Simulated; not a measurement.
# EuBi2Mg2, a composed functional: a self-consistent calculation at fixed positions

Program: an electronic-structure code (development build), plane waves with its own PAW datasets. The cell matches entry 4326719 of the Crystallography Open Database, at 1.007 times its volume per atom.

## Input

Lengths are in Å, energies in eV and positions fractional. Keys for the starting density, mixing and convergence are left out.

```yaml
crystal:
  lattice:
    - [4.782886, 0.0, 0.0]
    - [-2.391443, 4.142104, 0.0]
    - [0.0, 0.0, 7.855036]
  atoms:
    - { symbol: Eu, position: [0.0, 0.0, 0.0] }
    - { symbol: Bi, position: [0.6667, 0.3333, 0.24992] }
    - { symbol: Bi, position: [0.3333, 0.6667, 0.75008] }
    - { symbol: Mg, position: [0.6667, 0.3333, 0.6276] }
    - { symbol: Mg, position: [0.3333, 0.6667, 0.3724] }
kpoints:
  mp_grid: { grid: [4, 4, 3], shift: [0.0, 0.0, 0.0] }
magnetization:
  spin_polarized: false
scf:
  occupations: { method: fermi_dirac }
  lower_state_search: "off"
hamiltonian:
  pseudopotentials: { kind: paw }
  xc: { exchange: slater, correlation: pbe }
basis:
  ecutwfc: 420
```

## Result

- Free energy: -36242.9383 eV per cell, -7248.5877 eV per atom (its zero depends on the PAW datasets)
- Energy extrapolated to zero smearing: -36242.4578 eV per cell
- Valence electrons: 67
- k-points at the start of the run: 17
- Spin: not polarised

Electrons near each atom are the smooth valence density's integral over a sphere (radii in Å: Eu 1.40, Bi 1.40, Mg 1.40). The spheres may overlap, only waves up to 11 Å⁻¹ are summed, and the values aren't ionic charges.

| Atom | Electrons |
|---|---|
| Eu 1 | 14.65 |
| Bi 2 | 12.99 |
| Bi 3 | 12.99 |
| Mg 4 | 8.85 |
| Mg 5 | 8.85 |

Long-wave Fourier components of the smooth valence density, as its integral over the cell times exp(-iG·r), in electrons:

| h k l | d, Å | Re | Im |
|---|---|---|---|
| 0 0 1 | 7.855 | 2.38 | 0.00 |
| 1 0 0 | 4.142 | -6.36 | 0.00 |
| 0 1 0 | 4.142 | -6.36 | 0.00 |
| 1 -1 0 | 4.142 | -6.38 | 0.00 |
| 0 0 2 | 3.928 | -8.99 | 0.00 |
| 0 1 1 | 3.664 | 9.41 | 0.00 |
| 0 1 -1 | 3.664 | 23.5 | 0.00 |
| 1 0 1 | 3.664 | 23.5 | 0.00 |
| 1 0 -1 | 3.664 | 9.41 | 0.00 |
| 1 -1 1 | 3.664 | 9.42 | 0.00 |
| 1 -1 -1 | 3.664 | 23.5 | 0.00 |
| 0 1 2 | 2.850 | 4.95 | 0.00 |
| 0 1 -2 | 2.850 | 28.7 | 0.00 |
| 1 0 2 | 2.850 | 28.7 | 0.00 |

This state isn't known to be the ground state.
